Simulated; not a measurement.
# RbO2Ag, PBE: a self-consistent calculation at fixed positions

Program: an electronic-structure code (development build), plane waves with its own PAW datasets. The cell is a known structure type with other elements put in, at an estimated volume. It was generated, and needn't be a real material.

## Input

Lengths are in Å, energies in eV and positions fractional. Keys for the starting density, mixing and convergence are left out.

```yaml
crystal:
  lattice:
    - [1.694859, 2.935576, 0.0]
    - [-1.694859, 2.935576, 0.0]
    - [0.0, -1.957051, 6.375186]
  atoms:
    - { symbol: Rb, position: [0.0, 0.0, 0.0] }
    - { symbol: O, position: [0.223, 0.223, 0.669] }
    - { symbol: O, position: [0.777, 0.777, 0.331] }
    - { symbol: Ag, position: [0.5, 0.5, 0.5] }
kpoints:
  mp_grid: { grid: [6, 6, 3], shift: [0.0, 0.0, 0.0] }
magnetization:
  spin_polarized: false
scf:
  occupations: { method: cold, width: 0.1217 }
  lower_state_search: "off"
hamiltonian:
  pseudopotentials: { kind: paw }
  xc: pbe
basis:
  ecutwfc: 420
```

## Result

- Free energy: -11989.3010 eV per cell, -2997.3252 eV per atom (its zero depends on the PAW datasets)
- Energy extrapolated to zero smearing: -11989.3019 eV per cell
- Valence electrons: 40
- k-points at the start of the run: 34
- Spin: not polarised

Electrons near each atom are the smooth valence density's integral over a sphere (radii in Å: Rb 1.40, O 0.95, Ag 1.40). The spheres may overlap, only waves up to 11 Å⁻¹ are summed, and the values aren't ionic charges.

| Atom | Electrons |
|---|---|
| Rb 1 | 7.52 |
| O 2 | 5.49 |
| O 3 | 5.49 |
| Ag 4 | 18.03 |

Long-wave Fourier components of the smooth valence density, as the integral over the cell of the density times exp(-iG·r), in electrons:

| h k l | d, Å | Re | Im |
|---|---|---|---|
| 0 0 1 | 6.375 | -15.4 | 0.00 |
| 0 0 2 | 3.188 | 12.6 | 0.00 |
| 0 1 0 | 2.902 | -6.77 | 0.00 |
| 1 0 0 | 2.902 | -6.77 | 0.00 |
| 1 1 -1 | 2.902 | -6.77 | 0.00 |
| 1 0 -1 | 2.806 | 7.67 | 0.00 |
| 0 1 -1 | 2.806 | 7.67 | 0.00 |
| 1 1 0 | 2.806 | 7.67 | 0.00 |
| 1 0 1 | 2.502 | 20.0 | 0.00 |
| 0 1 1 | 2.502 | 20.0 | 0.00 |
| 1 1 -2 | 2.502 | 20.0 | 0.00 |
| 0 1 -2 | 2.329 | -2.01 | 0.00 |
| 1 0 -2 | 2.329 | -2.01 | 0.00 |
| 1 1 1 | 2.329 | -2.01 | 0.00 |

This state isn't known to be the ground state.
